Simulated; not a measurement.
# ZnCa2, PBE: a self-consistent calculation at fixed positions

Program: an electronic-structure code (development build), plane waves with its own PAW datasets. The cell is a known structure type with other elements put in, then strained and with its atoms displaced. It was generated, and needn't be a real material.

## Input

Lengths are in Å, energies in eV and positions fractional. Keys for the starting density, mixing and convergence are left out.

```yaml
crystal:
  lattice:
    - [0.000854, 3.888287, 0.030407]
    - [3.822372, 0.000854, 0.001205]
    - [1.90947, 1.890476, -6.87761]
  atoms:
    - { symbol: Zn, position: [0.03786, 0.989803, 0.984358] }
    - { symbol: Ca, position: [0.330846, 0.41683, 0.245787] }
    - { symbol: Ca, position: [0.650003, 0.654166, 0.746138] }
kpoints:
  mp_grid: { grid: [5, 5, 3], shift: [0.5, 0.0, 0.5] }
magnetization:
  spin_polarized: false
scf:
  occupations: { method: fermi_dirac }
  lower_state_search: "off"
hamiltonian:
  pseudopotentials: { kind: paw }
  xc: pbe
basis:
  ecutwfc: 420
```

## Result

- Free energy: -6953.1176 eV per cell, -2317.7059 eV per atom (its zero depends on the PAW datasets)
- Energy extrapolated to zero smearing: -6953.0761 eV per cell
- Valence electrons: 32
- k-points at the start of the run: 38
- Spin: not polarised

Electrons near each atom are the smooth valence density's integral over a sphere (radii in Å: Zn 1.40, Ca 1.40). The spheres may overlap, only waves up to 11 Å⁻¹ are summed, and the values aren't ionic charges.

| Atom | Electrons |
|---|---|
| Zn 1 | 11.09 |
| Ca 2 | 8.35 |
| Ca 3 | 8.37 |

Long-wave Fourier components of the smooth valence density, as its integral over the cell times exp(-iG·r), in electrons:

| h k l | d, Å | Re | Im |
|---|---|---|---|
| 0 0 1 | 6.893 | 11.1 | 1.10 |
| 1 0 0 | 3.757 | 2.15 | -2.66 |
| 1 0 1 | 3.727 | -1.58 | -2.26 |
| 0 1 0 | 3.684 | 0.11 | 2.72 |
| 0 1 1 | 3.683 | 0.65 | 3.25 |
| 0 0 2 | 3.446 | -3.44 | 1.13 |
| 1 0 -1 | 2.991 | 17.2 | -2.45 |
| 1 0 2 | 2.945 | 14.1 | 0.28 |
| 0 1 -1 | 2.939 | 15.4 | -2.06 |
| 0 1 2 | 2.938 | 15.8 | 0.78 |
| 1 1 1 | 2.726 | 17.9 | -1.98 |
| 1 -1 0 | 2.725 | 17.1 | 0.40 |
| 1 1 0 | 2.545 | 5.69 | -1.01 |
| 1 -1 -1 | 2.543 | 4.50 | -3.59 |

This state isn't known to be the ground state.
